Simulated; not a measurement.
# Ge2Au2Y2, r2SCAN: a self-consistent calculation at fixed positions

Program: an electronic-structure code (development build), plane waves with its own PAW datasets. The cell is strained, with displaced atoms. It was generated, and needn't be a real material.

## Input

Lengths are in Å, energies in eV and positions fractional. Keys for the starting density, mixing and convergence are left out.

```yaml
crystal:
  lattice:
    - [2.336896, 3.903123, -0.042191]
    - [-2.167648, 3.805408, -0.011529]
    - [-0.050817, -0.051401, 7.399381]
  atoms:
    - { symbol: Ge, position: [0.352654, 0.300189, 0.824737] }
    - { symbol: Ge, position: [0.677917, 0.666237, 0.329385] }
    - { symbol: Au, position: [0.326962, 0.333188, 0.25367] }
    - { symbol: Au, position: [0.666139, 0.672725, 0.754057] }
    - { symbol: "Y", position: [0.026254, 0.999231, 0.035403] }
    - { symbol: "Y", position: [0.018283, 0.996685, 0.525085] }
kpoints:
  mp_grid: { grid: [5, 5, 3], shift: [0.5, 0.5, 0.5] }
magnetization:
  spin_polarized: false
scf:
  occupations: { method: fermi_dirac }
  lower_state_search: "off"
hamiltonian:
  pseudopotentials: { kind: paw }
  xc: r2scan
basis:
  ecutwfc: 500
```

## Result

- Free energy: -42657.5812 eV per cell, -7109.5969 eV per atom (its zero depends on the PAW datasets)
- Energy extrapolated to zero smearing: -42657.5669 eV per cell
- Valence electrons: 88
- k-points at the start of the run: 38
- Spin: not polarised

Electrons near each atom are the smooth valence density's integral over a sphere (radii in Å: Ge 1.40, Au 1.40, Y 1.40). The spheres may overlap, only waves up to 11 Å⁻¹ are summed, and the values aren't ionic charges.

| Atom | Electrons |
|---|---|
| Ge 1 | 13.08 |
| Ge 2 | 13.08 |
| Au 3 | 18.04 |
| Au 4 | 18.03 |
| Y 5 | 8.79 |
| Y 6 | 8.79 |

Long-wave Fourier components of the smooth valence density, as the integral over the cell of the density times exp(-iG·r), in electrons:

| h k l | d, Å | Re | Im |
|---|---|---|---|
| 0 0 1 | 7.398 | -0.41 | -0.41 |
| 1 0 0 | 3.962 | -11.9 | -1.10 |
| 1 1 0 | 3.851 | -14.3 | -1.87 |
| 0 1 0 | 3.815 | -9.25 | -0.52 |
| 0 0 2 | 3.699 | -27.6 | 14.4 |
| 1 0 -1 | 3.520 | 6.71 | -5.67 |
| 1 0 1 | 3.466 | -8.20 | -10.6 |
| 1 1 -1 | 3.435 | -6.86 | 7.66 |
| 1 1 1 | 3.397 | 6.62 | 6.59 |
| 0 1 1 | 3.397 | -5.08 | -6.61 |
| 0 1 -1 | 3.384 | 6.98 | -10.1 |
| 1 0 -2 | 2.729 | 25.8 | 10.6 |
| 1 1 -2 | 2.686 | 25.3 | 11.0 |
| 1 0 2 | 2.679 | 22.2 | -12.6 |

This state isn't known to be the ground state.
